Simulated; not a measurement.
# F6NaMnCs2, r2SCAN: a self-consistent calculation at fixed positions

Program: an electronic-structure code (development build), plane waves with its own PAW datasets. The cell is strained, with displaced atoms. It was generated, and needn't be a real material.

## Input

Lengths are in Å, energies in eV and positions fractional. Keys for the starting density, mixing and convergence are left out.

```yaml
crystal:
  lattice:
    - [0.078686, 4.446465, 4.358089]
    - [4.21574, 0.060214, 4.37656]
    - [4.26109, 4.510287, 0.014864]
  atoms:
    - { symbol: F, position: [0.776078, 0.208328, 0.223745] }
    - { symbol: F, position: [0.229229, 0.789622, 0.202461] }
    - { symbol: F, position: [0.22265, 0.779831, 0.797911] }
    - { symbol: F, position: [0.776192, 0.22041, 0.803759] }
    - { symbol: F, position: [0.211423, 0.211544, 0.801103] }
    - { symbol: F, position: [0.791151, 0.775125, 0.210621] }
    - { symbol: Na, position: [0.489482, 0.500957, 0.509486] }
    - { symbol: Mn, position: [0.994233, 0.004115, 0.988022] }
    - { symbol: Cs, position: [0.253924, 0.239941, 0.25997] }
    - { symbol: Cs, position: [0.744319, 0.742632, 0.752392] }
kpoints:
  mp_grid: { grid: [4, 4, 4], shift: [0.5, 0.5, 0.0] }
magnetization:
  spin_polarized: false
scf:
  occupations: { method: fermi_dirac }
  lower_state_search: "off"
hamiltonian:
  pseudopotentials: { kind: paw }
  xc: r2scan
basis:
  ecutwfc: 500
```

## Result

- Free energy: -21632.8276 eV per cell, -2163.2828 eV per atom (its zero depends on the PAW datasets)
- Energy extrapolated to zero smearing: -21632.6410 eV per cell
- Valence electrons: 84
- k-points at the start of the run: 32
- Spin: not polarised

Electrons near each atom are the smooth valence density's integral over a sphere (radii in Å: F 0.96, Na 1.40, Mn 1.40, Cs 1.40). The spheres may overlap, only waves up to 11 Å⁻¹ are summed, and the values aren't ionic charges.

| Atom | Electrons |
|---|---|
| F 1 | 6.76 |
| F 2 | 6.73 |
| F 3 | 6.81 |
| F 4 | 6.79 |
| F 5 | 6.76 |
| F 6 | 6.75 |
| Na 7 | 8.20 |
| Mn 8 | 16.28 |
| Cs 9 | 6.71 |
| Cs 10 | 6.72 |

Long-wave Fourier components of the smooth valence density, as its integral over the cell times exp(-iG·r), in electrons:

| h k l | d, Å | Re | Im |
|---|---|---|---|
| 1 1 1 | 5.062 | 14.5 | 0.68 |
| 0 0 1 | 5.038 | 15.4 | 0.90 |
| 0 1 0 | 4.968 | 13.3 | -0.12 |
| 1 0 0 | 4.939 | 11.9 | -0.12 |
| 1 0 1 | 4.447 | 23.1 | 0.79 |
| 1 1 0 | 4.360 | 23.1 | -0.53 |
| 0 1 1 | 4.198 | 23.2 | -0.28 |
| 0 1 -1 | 3.115 | 15.0 | 0.42 |
| 2 1 1 | 3.112 | 13.9 | 2.64 |
| 1 1 2 | 3.097 | 15.3 | 2.47 |
| 1 2 1 | 3.036 | 14.0 | -0.57 |
| 1 0 -1 | 3.012 | 14.1 | -0.28 |
| 1 -1 0 | 3.010 | 13.3 | 0.47 |
| 2 1 2 | 2.685 | 0.73 | 2.18 |

This state isn't known to be the ground state.
